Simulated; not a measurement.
# Rh4Pb8, r2SCAN: a self-consistent calculation at fixed positions

Program: an electronic-structure code (development build), plane waves with its own PAW datasets. The cell is a slab in vacuum. It was generated, and needn't be a real material.

## Input

Lengths are in Å, energies in eV and positions fractional. Keys for the starting density, mixing and convergence are left out.

```yaml
crystal:
  lattice:
    - [5.639918, 0.0, 0.0]
    - [-2.509931, 5.015024, 0.0]
    - [0.0, 0.0, 24.92582344]
  atoms:
    - { symbol: Rh, position: [0.897378, 0.567819, 0.43085096] }
    - { symbol: Rh, position: [0.379375, 0.027364, 0.63688514] }
    - { symbol: Rh, position: [0.437041, 0.070067, 0.45788652] }
    - { symbol: Rh, position: [0.924491, 0.558305, 0.63275116] }
    - { symbol: Pb, position: [0.43846, 0.617174, 0.41084369] }
    - { symbol: Pb, position: [0.954719, 0.174192, 0.61351091] }
    - { symbol: Pb, position: [0.035541, 0.906247, 0.35663123] }
    - { symbol: Pb, position: [0.576269, 0.446014, 0.54190732] }
    - { symbol: Pb, position: [0.915698, 0.087744, 0.47610588] }
    - { symbol: Pb, position: [0.376402, 0.602892, 0.6589882] }
    - { symbol: Pb, position: [0.770093, 0.343502, 0.3410118] }
    - { symbol: Pb, position: [0.223898, 0.836255, 0.5340481] }
kpoints:
  mp_grid: { grid: [4, 4, 1], shift: [0.0, 0.0, 0.0] }
magnetization:
  spin_polarized: false
scf:
  occupations: { method: cold, width: 0.0477 }
  lower_state_search: "off"
hamiltonian:
  pseudopotentials: { kind: paw }
  xc: r2scan
efield:
  axis: 3
  dipole_correction: true
basis:
  ecutwfc: 500
```

## Result

- Free energy: -121022.2831 eV per cell, -10085.1903 eV per atom (its zero depends on the PAW datasets)
- Energy extrapolated to zero smearing: -121022.2827 eV per cell
- Valence electrons: 180
- k-points at the start of the run: 10
- Spin: not polarised

Electrons near each atom are the smooth valence density's integral over a sphere (radii in Å: Rh 1.40, Pb 1.40). The spheres may overlap, only waves up to 11 Å⁻¹ are summed, and the values aren't ionic charges.

| Atom | Electrons |
|---|---|
| Rh 1 | 16.45 |
| Rh 2 | 16.27 |
| Rh 3 | 16.48 |
| Rh 4 | 16.50 |
| Pb 5 | 12.05 |
| Pb 6 | 12.31 |
| Pb 7 | 12.13 |
| Pb 8 | 12.05 |
| Pb 9 | 12.11 |
| Pb 10 | 12.25 |
| Pb 11 | 12.09 |
| Pb 12 | 12.28 |

Long-wave Fourier components of the smooth valence density, as its integral over the cell times exp(-iG·r), in electrons:

| h k l | d, Å | Re | Im |
|---|---|---|---|
| 0 0 1 | 24.926 | -140 | 9.10 |
| 0 0 2 | 12.463 | 51.0 | -8.31 |
| 0 0 3 | 8.309 | 25.2 | -4.99 |
| 0 0 4 | 6.231 | -45.9 | 23.8 |
| 1 0 0 | 5.043 | 6.69 | -0.67 |
| 0 1 0 | 5.015 | -3.34 | 3.60 |
| 0 0 5 | 4.985 | 18.1 | -35.9 |
| 1 0 1 | 4.943 | 12.3 | -6.39 |
| 1 0 -1 | 4.943 | -19.4 | 7.75 |
| 0 1 1 | 4.917 | -1.42 | -4.29 |
| 0 1 -1 | 4.917 | 0.82 | -0.78 |
| 1 -1 0 | 4.785 | -24.0 | -31.9 |
| 1 -1 1 | 4.699 | 10.2 | 20.0 |
| 1 -1 -1 | 4.699 | 24.5 | 32.4 |

This state isn't known to be the ground state.
